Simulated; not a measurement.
# Ge2Cd2La, r2SCAN: a self-consistent calculation at fixed positions

Program: an electronic-structure code (development build), plane waves with its own PAW datasets. The cell is a known structure type with other elements put in, at an estimated volume, with no exact symmetry. It was generated, and needn't be a real material.

## Input

Lengths are in Å, energies in eV and positions fractional. Keys for the starting density, mixing and convergence are left out.

```yaml
crystal:
  lattice:
    - [2.17155261, 4.09479049, 0.03777091]
    - [-2.32903628, 4.1857146, 0.00477927]
    - [0.05384353, 0.04009401, 7.45951684]
  atoms:
    - { symbol: Ge, position: [0.328854, 0.339815, 0.247861] }
    - { symbol: Ge, position: [0.620825, 0.707958, 0.716616] }
    - { symbol: Cd, position: [0.348924, 0.317451, 0.642457] }
    - { symbol: Cd, position: [0.676947, 0.642486, 0.39058] }
    - { symbol: La, position: [0.979262, 0.966969, 0.98278] }
kpoints:
  mp_grid: { grid: [5, 5, 3], shift: [0.0, 0.0, 0.5] }
magnetization:
  spin_polarized: false
scf:
  occupations: { method: fermi_dirac }
  lower_state_search: "off"
hamiltonian:
  pseudopotentials: { kind: paw }
  xc: r2scan
basis:
  ecutwfc: 500
```

## Result

- Free energy: -31408.1074 eV per cell, -6281.6215 eV per atom (its zero depends on the PAW datasets)
- Energy extrapolated to zero smearing: -31408.0647 eV per cell
- Valence electrons: 79
- k-points at the start of the run: 38
- Spin: not polarised

Electrons near each atom are the smooth valence density's integral over a sphere (radii in Å: Ge 1.40, Cd 1.40, La 1.40). The spheres may overlap, only waves up to 11 Å⁻¹ are summed, and the values aren't ionic charges.

| Atom | Electrons |
|---|---|
| Ge 1 | 12.85 |
| Ge 2 | 13.09 |
| Cd 3 | 18.77 |
| Cd 4 | 18.77 |
| La 5 | 8.10 |

Long-wave Fourier components of the smooth valence density, as its integral over the cell times exp(-iG·r), in electrons:

| h k l | d, Å | Re | Im |
|---|---|---|---|
| 0 0 1 | 7.459 | -19.5 | 3.37 |
| 1 1 0 | 4.138 | -20.0 | 1.27 |
| 0 1 0 | 4.019 | -19.5 | 0.55 |
| 1 0 0 | 3.888 | -23.6 | -0.07 |
| 0 0 2 | 3.729 | -15.9 | -3.45 |
| 1 1 1 | 3.635 | 15.1 | 5.14 |
| 1 1 -1 | 3.602 | 15.7 | 7.28 |
| 0 1 -1 | 3.550 | 17.6 | -6.33 |
| 0 1 1 | 3.526 | 15.1 | 2.87 |
| 1 0 1 | 3.474 | 18.0 | -8.22 |
| 1 0 -1 | 3.423 | 15.1 | 0.78 |
| 1 1 2 | 2.785 | 30.9 | -0.59 |
| 1 1 -2 | 2.755 | -6.70 | -7.68 |
| 0 1 -2 | 2.744 | 27.6 | 5.55 |

This state isn't known to be the ground state.
